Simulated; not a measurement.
# LuRu3B2, ωPBEh: a self-consistent calculation at fixed positions

Program: an electronic-structure code (development build), plane waves with its own PAW datasets. The cell is a known structure type with other elements put in, at an estimated volume. It was generated, and needn't be a real material.

## Input

Lengths are in Å, energies in eV and positions fractional. Keys for the starting density, mixing and convergence are left out.

```yaml
crystal:
  lattice:
    - [5.4188927, 0.0, 0.0]
    - [-2.70944635, 4.69289914, 0.0]
    - [0.0, 0.0, 2.97471014]
  atoms:
    - { symbol: Lu, position: [0.0, 0.0, 0.0] }
    - { symbol: Ru, position: [0.5, 0.0, 0.5], spin: 2.0 }
    - { symbol: Ru, position: [0.5, 0.5, 0.5], spin: 2.0 }
    - { symbol: Ru, position: [0.0, 0.5, 0.5], spin: 2.0 }
    - { symbol: B, position: [0.3333, 0.6667, 0.0] }
    - { symbol: B, position: [0.6666, 0.3333, 0.0] }
kpoints:
  mp_grid: { grid: [2, 2, 4], shift: [0, 0, 0] }
magnetization:
  spin_polarized: true
scf:
  occupations: { method: fermi_dirac }
hamiltonian:
  pseudopotentials: { kind: paw }
  xc: wpbeh
basis:
  ecutwfc: 420
```

## Result

The hybrid ran on the mesh above. Its free energy and density were then corrected to a 4×4×6 mesh, by adding the change that a PBE run showed between the two meshes.

- Free energy: -32673.5462 eV per cell, -5445.5910 eV per atom (its zero depends on the PAW datasets)
- Valence electrons: 79
- k-points at the start of the run: 9
- Spin: collinear, with every site's spin moment under 0.01 μB

Electrons near each atom are the smooth valence density's integral over a sphere (radii in Å: Lu 1.40, Ru 1.40, B 1.15). The spheres may overlap, only waves up to 11 Å⁻¹ are summed, and the values aren't ionic charges.

| Atom | Electrons |
|---|---|
| Lu 1 | 22.93 |
| Ru 2 | 15.66 |
| Ru 3 | 15.66 |
| Ru 4 | 15.66 |
| B 5 | 3.27 |
| B 6 | 3.27 |

Long-wave Fourier components of the smooth valence density, as its integral over the cell times exp(-iG·r), in electrons:

| h k l | d, Å | Re | Im |
|---|---|---|---|
| 0 1 0 | 4.693 | 5.86 | 0.00 |
| 1 0 0 | 4.693 | 5.86 | 0.00 |
| 1 -1 0 | 4.693 | 5.86 | 0.00 |
| 0 0 1 | 2.975 | -8.94 | 0.00 |
| 1 1 0 | 2.709 | 9.49 | 0.00 |
| 1 -2 0 | 2.709 | 9.49 | 0.00 |
| 2 -1 0 | 2.709 | 9.49 | 0.00 |
| 0 1 1 | 2.513 | 22.3 | 0.00 |
| 0 1 -1 | 2.513 | 22.3 | 0.00 |
| 1 0 1 | 2.513 | 22.3 | 0.00 |
| 1 0 -1 | 2.513 | 22.3 | 0.00 |
| 1 -1 1 | 2.513 | 22.3 | 0.00 |
| 1 -1 -1 | 2.513 | 22.3 | 0.00 |
| 0 2 0 | 2.346 | 35.5 | 0.00 |

This state isn't known to be the ground state.
